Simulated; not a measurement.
# Ge4Ag4La4, PBE: a self-consistent calculation at fixed positions

Program: an electronic-structure code (development build), plane waves with its own PAW datasets. The cell is strained, with displaced atoms. It was generated, and needn't be a real material.

## Input

Lengths are in Å, energies in eV and positions fractional. Keys for the starting density, mixing and convergence are left out.

```yaml
crystal:
  lattice:
    - [6.682139, 3.713151, 0.036011]
    - [-2.277876, 3.800614, -0.013501]
    - [0.042883, -0.002246, 7.716016]
  atoms:
    - { symbol: Ge, position: [0.152493, 0.508891, 0.45999] }
    - { symbol: Ge, position: [0.672691, 0.013016, 0.452957] }
    - { symbol: Ge, position: [0.339084, 0.036463, 0.967192] }
    - { symbol: Ge, position: [0.839022, 0.501358, 0.963472] }
    - { symbol: Ag, position: [0.172144, 0.493013, 0.999486] }
    - { symbol: Ag, position: [0.660481, 0.993559, 0.011947] }
    - { symbol: Ag, position: [0.32607, 0.007095, 0.482628] }
    - { symbol: Ag, position: [0.853497, 0.474539, 0.50521] }
    - { symbol: La, position: [0.99254, 0.961794, 0.25231] }
    - { symbol: La, position: [0.516416, 0.508285, 0.241427] }
    - { symbol: La, position: [0.988741, 0.023018, 0.750732] }
    - { symbol: La, position: [0.511168, 0.488029, 0.754322] }
kpoints:
  mp_grid: { grid: [3, 4, 3], shift: [0.0, 0.0, 0.0] }
magnetization:
  spin_polarized: false
scf:
  occupations: { method: fermi_dirac }
  lower_state_search: "off"
hamiltonian:
  pseudopotentials: { kind: paw }
  xc: pbe
basis:
  ecutwfc: 420
```

## Result

- Free energy: -72548.2450 eV per cell, -6045.6871 eV per atom (its zero depends on the PAW datasets)
- Energy extrapolated to zero smearing: -72548.2034 eV per cell
- Valence electrons: 176
- k-points at the start of the run: 19
- Spin: not polarised

Electrons near each atom are the smooth valence density's integral over a sphere (radii in Å: Ge 1.40, Ag 1.40, La 1.40). The spheres may overlap, only waves up to 11 Å⁻¹ are summed, and the values aren't ionic charges.

| Atom | Electrons |
|---|---|
| Ge 1 | 13.29 |
| Ge 2 | 13.18 |
| Ge 3 | 13.22 |
| Ge 4 | 13.21 |
| Ag 5 | 18.30 |
| Ag 6 | 18.36 |
| Ag 7 | 18.25 |
| Ag 8 | 18.42 |
| La 9 | 8.30 |
| La 10 | 8.28 |
| La 11 | 8.27 |
| La 12 | 8.25 |

Long-wave Fourier components of the smooth valence density, as the integral over the cell of the density times exp(-iG·r), in electrons:

| h k l | d, Å | Re | Im |
|---|---|---|---|
| 0 0 1 | 7.716 | 1.07 | -4.05 |
| 1 0 0 | 7.640 | 2.92 | 1.22 |
| 1 0 1 | 5.454 | -6.04 | 2.01 |
| 1 0 -1 | 5.404 | -5.15 | -1.71 |
| 0 1 0 | 4.428 | -0.34 | -5.61 |
| 1 -1 0 | 3.887 | -30.0 | -0.38 |
| 0 0 2 | 3.858 | 74.0 | 21.0 |
| 0 1 -1 | 3.851 | -4.16 | 4.71 |
| 0 1 1 | 3.831 | 2.59 | -3.10 |
| 2 0 0 | 3.820 | -23.9 | 0.47 |
| 1 1 0 | 3.778 | -31.4 | 1.83 |
| 1 -1 1 | 3.485 | 13.4 | 13.7 |
| 1 -1 -1 | 3.458 | -0.76 | 9.52 |
| 1 0 2 | 3.457 | 6.18 | -3.00 |

This state isn't known to be the ground state.
